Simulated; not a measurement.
# Y2Rh2, LDA with spin-orbit coupling: a self-consistent calculation at fixed positions

Program: an electronic-structure code (development build), plane waves with its own PAW datasets. The cell is a known structure type with other elements put in, at an estimated volume. It was generated, and needn't be a real material.

## Input

Lengths are in Å, energies in eV and positions fractional. Keys for the starting density, mixing and convergence are left out.

```yaml
crystal:
  lattice:
    - [0.0, 2.74791966, 2.74791966]
    - [5.49583931, 0.0, 5.49583931]
    - [2.74791966, 2.74791966, 0.0]
  atoms:
    - { symbol: "Y", position: [0.0, 0.0, 0.0] }
    - { symbol: "Y", position: [0.0, 0.5, 0.0] }
    - { symbol: Rh, position: [0.5, 0.25, 0.5], spin: 1, spin_axis: [0.70711, 0.70711, 0.0] }
    - { symbol: Rh, position: [0.5, 0.75, 0.5], spin: 1, spin_axis: [0.70711, 0.70711, 0.0] }
kpoints:
  mp_grid: { grid: [6, 3, 6], shift: [0.0, 0.0, 0.0] }
magnetization:
  noncollinear: true
  spin_orbit: true
scf:
  occupations: { method: fermi_dirac }
hamiltonian:
  pseudopotentials: { kind: paw_fr }
  xc: lda
basis:
  ecutwfc: 420
```

## Result

- Free energy: -20055.3094 eV per cell, -5013.8274 eV per atom (its zero depends on the PAW datasets)
- Energy extrapolated to zero smearing: -20055.2999 eV per cell
- Valence electrons: 56
- k-points at the start of the run: 108 (the crystal's symmetry wasn't imposed)
- Spin: spinor wavefunctions, with every site's spin moment under 0.01 μB

Electrons near each atom are the smooth valence density's integral over a sphere (radii in Å: Y 1.40, Rh 1.40). The spheres may overlap, only waves up to 11 Å⁻¹ are summed, and the values aren't ionic charges.

| Atom | Electrons |
|---|---|
| Y 1 | 9.12 |
| Y 2 | 9.12 |
| Rh 3 | 16.43 |
| Rh 4 | 16.43 |

Long-wave Fourier components of the smooth valence density, as its integral over the cell times exp(-iG·r), in electrons:

| h k l | d, Å | Re | Im |
|---|---|---|---|
| 0 0 1 | 3.173 | -11.3 | 0.00 |
| 1 0 0 | 3.173 | -11.3 | 0.00 |
| 1 2 1 | 3.173 | -11.3 | 0.00 |
| 0 2 0 | 3.173 | -11.3 | 0.00 |
| 1 0 1 | 2.748 | 29.3 | 0.00 |
| 0 2 1 | 2.748 | 29.3 | 0.00 |
| 1 2 0 | 2.748 | 29.3 | 0.00 |
| 1 0 -1 | 1.943 | 18.1 | 0.00 |
| 1 2 2 | 1.943 | 18.1 | 0.00 |
| 2 2 1 | 1.943 | 18.1 | 0.00 |
| 1 -2 0 | 1.943 | 18.1 | 0.00 |
| 0 2 -1 | 1.943 | 18.1 | 0.00 |
| 1 4 1 | 1.943 | 18.1 | 0.00 |
| 2 2 2 | 1.657 | -5.92 | 0.00 |

This state isn't known to be the ground state.
